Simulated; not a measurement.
# NiZrF6, r2SCAN: a self-consistent calculation at fixed positions

Program: an electronic-structure code (development build), plane waves with its own PAW datasets. The cell is a known structure type with other elements put in, then strained and with its atoms displaced. It was generated, and needn't be a real material.

## Input

Lengths are in Å, energies in eV and positions fractional. Keys for the starting density, mixing and convergence are left out.

```yaml
crystal:
  lattice:
    - [5.382947, 0.00346, 0.003259]
    - [-2.688477, 4.661587, -0.001762]
    - [-2.687696, 1.552578, 4.584234]
  atoms:
    - { symbol: Ni, position: [0.98843, 0.996775, 0.999524] }
    - { symbol: Zr, position: [0.502993, 0.500037, 0.509396] }
    - { symbol: F, position: [0.179961, 0.250706, 0.251062] }
    - { symbol: F, position: [0.758143, 0.66924, 0.262908] }
    - { symbol: F, position: [0.338009, 0.834677, 0.256182] }
    - { symbol: F, position: [0.826164, 0.758766, 0.741565] }
    - { symbol: F, position: [0.241228, 0.326456, 0.764162] }
    - { symbol: F, position: [0.645193, 0.143299, 0.754353] }
kpoints:
  mp_grid: { grid: [4, 4, 4], shift: [0.0, 0.0, 0.5] }
magnetization:
  spin_polarized: false
scf:
  occupations: { method: fermi_dirac }
  lower_state_search: "off"
hamiltonian:
  pseudopotentials: { kind: paw }
  xc: r2scan
basis:
  ecutwfc: 500
```

## Result

- Free energy: -14906.1369 eV per cell, -1863.2671 eV per atom (its zero depends on the PAW datasets)
- Energy extrapolated to zero smearing: -14906.0202 eV per cell
- Valence electrons: 72
- k-points at the start of the run: 32
- Spin: not polarised

Electrons near each atom are the smooth valence density's integral over a sphere (radii in Å: Ni 1.38, Zr 1.40, F 0.96). The spheres may overlap, only waves up to 11 Å⁻¹ are summed, and the values aren't ionic charges.

| Atom | Electrons |
|---|---|
| Ni 1 | 17.77 |
| Zr 2 | 10.55 |
| F 3 | 6.78 |
| F 4 | 6.78 |
| F 5 | 6.77 |
| F 6 | 6.80 |
| F 7 | 6.77 |
| F 8 | 6.78 |

Long-wave Fourier components of the smooth valence density, as its integral over the cell times exp(-iG·r), in electrons:

| h k l | d, Å | Re | Im |
|---|---|---|---|
| 0 0 1 | 4.586 | 6.92 | 0.50 |
| 1 0 0 | 4.419 | 6.37 | 0.74 |
| 0 1 0 | 4.417 | 8.82 | 0.70 |
| 1 -1 -1 | 4.412 | 8.30 | 1.01 |
| 0 1 1 | 3.860 | 30.4 | -0.41 |
| 1 -1 0 | 3.860 | 31.2 | 0.85 |
| 1 0 -1 | 3.859 | 30.6 | 0.66 |
| 1 0 1 | 2.770 | 10.5 | -0.51 |
| 0 1 -1 | 2.768 | 10.8 | -1.83 |
| 1 -1 -2 | 2.766 | 10.6 | 0.56 |
| 1 1 0 | 2.694 | 3.01 | 1.84 |
| 2 -1 -1 | 2.692 | 7.06 | 0.24 |
| 1 -2 -1 | 2.691 | 5.16 | 1.19 |
| 1 -1 1 | 2.370 | 6.52 | 1.59 |

This state isn't known to be the ground state.
